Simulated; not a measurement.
# Ca2MnS2O6, r2SCAN +U: a self-consistent calculation at fixed positions

Program: an electronic-structure code (development build), plane waves with its own PAW datasets. The cell is a known structure type with other elements put in, then strained and with its atoms displaced. It was generated, and needn't be a real material.

## Input

Lengths are in Å, energies in eV and positions fractional. Keys for the starting density, mixing and convergence are left out.

```yaml
crystal:
  lattice:
    - [2.657716, 4.603277, -0.003437]
    - [-2.669512, 4.610088, -0.003705]
    - [0.004229, -3.075691, 5.885442]
  atoms:
    - { symbol: Ca, position: [0.201789, 0.18925, 0.587404] }
    - { symbol: Ca, position: [0.800279, 0.806701, 0.415501] }
    - { symbol: Mn, position: [0.998122, 0.00361, 0.999305] }
    - { symbol: S, position: [0.633514, 0.618334, 0.888255] }
    - { symbol: S, position: [0.370209, 0.369147, 0.111068] }
    - { symbol: O, position: [0.741956, 0.281993, 0.772217] }
    - { symbol: O, position: [0.746863, 0.759935, 0.782676] }
    - { symbol: O, position: [0.267257, 0.742443, 0.764647] }
    - { symbol: O, position: [0.236454, 0.739119, 0.223039] }
    - { symbol: O, position: [0.716017, 0.247024, 0.232193] }
    - { symbol: O, position: [0.24979, 0.253886, 0.237158] }
kpoints:
  mp_grid: { grid: [4, 4, 3], shift: [0.0, 0.0, 0.0] }
magnetization:
  spin_polarized: true
scf:
  occupations: { method: fermi_dirac, width: 0.0882 }
hamiltonian:
  pseudopotentials: { kind: paw }
  xc: r2scan
  hubbard:
    projectors: all-electron-ortho-atomic
    sites: [{ species: Mn, l: d, u_eff: 6.14 }]
basis:
  ecutwfc: 500
```

## Result

- Free energy: -12770.2717 eV per cell, -1160.9338 eV per atom (its zero depends on the PAW datasets)
- Energy extrapolated to zero smearing: -12770.2231 eV per cell
- Valence electrons: 83
- k-points at the start of the run: 26
- Spin: collinear
- Total spin moment of the cell: about 5.8 μB

Electrons near each atom are the smooth valence density's integral over a sphere (radii in Å: Ca 1.40, Mn 1.40, S 1.32, O 0.95). The spheres may overlap, only waves up to 11 Å⁻¹ are summed, and the values aren't ionic charges. The spin moments are the program's own, from other spheres that don't overlap.

| Atom | Electrons | Spin moment, μB |
|---|---|---|
| Ca 1 | 8.39 | 0.05 |
| Ca 2 | 8.38 | 0.04 |
| Mn 3 | 14.43 | 4.18 |
| S 4 | 7.38 | 0.04 |
| S 5 | 7.12 | 0.06 |
| O 6 | 5.93 | 0.04 |
| O 7 | 5.84 | 0.04 |
| O 8 | 5.80 | 0.04 |
| O 9 | 5.80 | 0.05 |
| O 10 | 5.87 | 0.04 |
| O 11 | 5.81 | 0.05 |

Eigenvalues of the Hubbard occupation matrices (spin up; spin down):

- Mn 3 3d: 0.99 0.99 0.99 1.00 1.00; 0.01 0.02 0.02 0.07 0.08

Long-wave Fourier components of the smooth valence density, as its integral over the cell times exp(-iG·r), in electrons:

| h k l | d, Å | Re | Im |
|---|---|---|---|
| 0 0 1 | 5.883 | 11.0 | 0.10 |
| 0 1 0 | 4.466 | 10.7 | -0.32 |
| 1 1 -1 | 4.459 | 10.3 | -0.33 |
| 1 0 0 | 4.457 | 9.88 | -0.01 |
| 0 1 -1 | 4.092 | 10.5 | 0.68 |
| 1 0 -1 | 4.085 | 11.2 | 0.91 |
| 1 1 0 | 4.081 | 10.8 | 1.05 |
| 1 1 -2 | 3.189 | -1.67 | 0.21 |
| 0 1 1 | 3.188 | -1.93 | -0.30 |
| 1 0 1 | 3.185 | -1.02 | 0.46 |
| 0 0 2 | 2.942 | -8.81 | 0.63 |
| 0 1 -2 | 2.805 | 24.9 | 0.40 |
| 1 0 -2 | 2.803 | 27.0 | 0.51 |
| 1 1 1 | 2.800 | 25.9 | 0.31 |

This state isn't known to be the ground state.
